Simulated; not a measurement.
# BeSe, LDA with spin-orbit coupling: a self-consistent calculation at fixed positions

Program: an electronic-structure code (development build), plane waves with its own PAW datasets. The cell is a known structure type with other elements put in, at an estimated volume. It was generated, and needn't be a real material.

## Input

Lengths are in Å, energies in eV and positions fractional. Keys for the starting density, mixing and convergence are left out.

```yaml
crystal:
  lattice:
    - [0.0, 2.604478, 2.604478]
    - [2.604478, 0.0, 2.604478]
    - [2.604478, 2.604478, 0.0]
  atoms:
    - { symbol: Be, position: [0.0, 0.0, 0.0] }
    - { symbol: Se, position: [0.25, 0.25, 0.25] }
kpoints:
  mp_grid: { grid: [6, 6, 6], shift: [0.0, 0.0, 0.0] }
magnetization:
  noncollinear: true
  spin_orbit: true
scf:
  occupations: { method: fermi_dirac, width: 0.0556 }
hamiltonian:
  pseudopotentials: { kind: paw_fr }
  xc: lda
basis:
  ecutwfc: 420
```

## Result

- Free energy: -5473.2458 eV per cell, -2736.6229 eV per atom (its zero depends on the PAW datasets)
- Energy extrapolated to zero smearing: -5473.2458 eV per cell
- Valence electrons: 18
- k-points at the start of the run: 16
- Spin: spinor wavefunctions, with every site's spin moment under 0.01 μB

Electrons near each atom are the smooth valence density's integral over a sphere (radii in Å: Be 1.31, Se 1.40). The spheres may overlap, only waves up to 11 Å⁻¹ are summed, and the values aren't ionic charges.

| Atom | Electrons |
|---|---|
| Be 1 | 2.03 |
| Se 2 | 15.26 |

Long-wave Fourier components of the smooth valence density, as its integral over the cell times exp(-iG·r), in electrons:

| h k l | d, Å | Re | Im |
|---|---|---|---|
| 0 0 1 | 3.007 | 0.54 | -10.9 |
| 0 1 0 | 3.007 | 0.54 | -10.9 |
| 1 0 0 | 3.007 | 0.54 | -10.9 |
| 1 1 1 | 3.007 | 0.54 | 10.9 |
| 0 1 1 | 2.604 | -9.54 | 0.00 |
| 1 0 1 | 2.604 | -9.54 | 0.00 |
| 1 1 0 | 2.604 | -9.54 | 0.00 |
| 0 1 -1 | 1.842 | 7.13 | 0.00 |
| 1 0 -1 | 1.842 | 7.13 | 0.00 |
| 1 1 2 | 1.842 | 7.13 | 0.00 |
| 1 2 1 | 1.842 | 7.13 | 0.00 |
| 1 -1 0 | 1.842 | 7.13 | 0.00 |
| 2 1 1 | 1.842 | 7.13 | 0.00 |
| 0 1 2 | 1.571 | -0.10 | 5.90 |

This state isn't known to be the ground state.
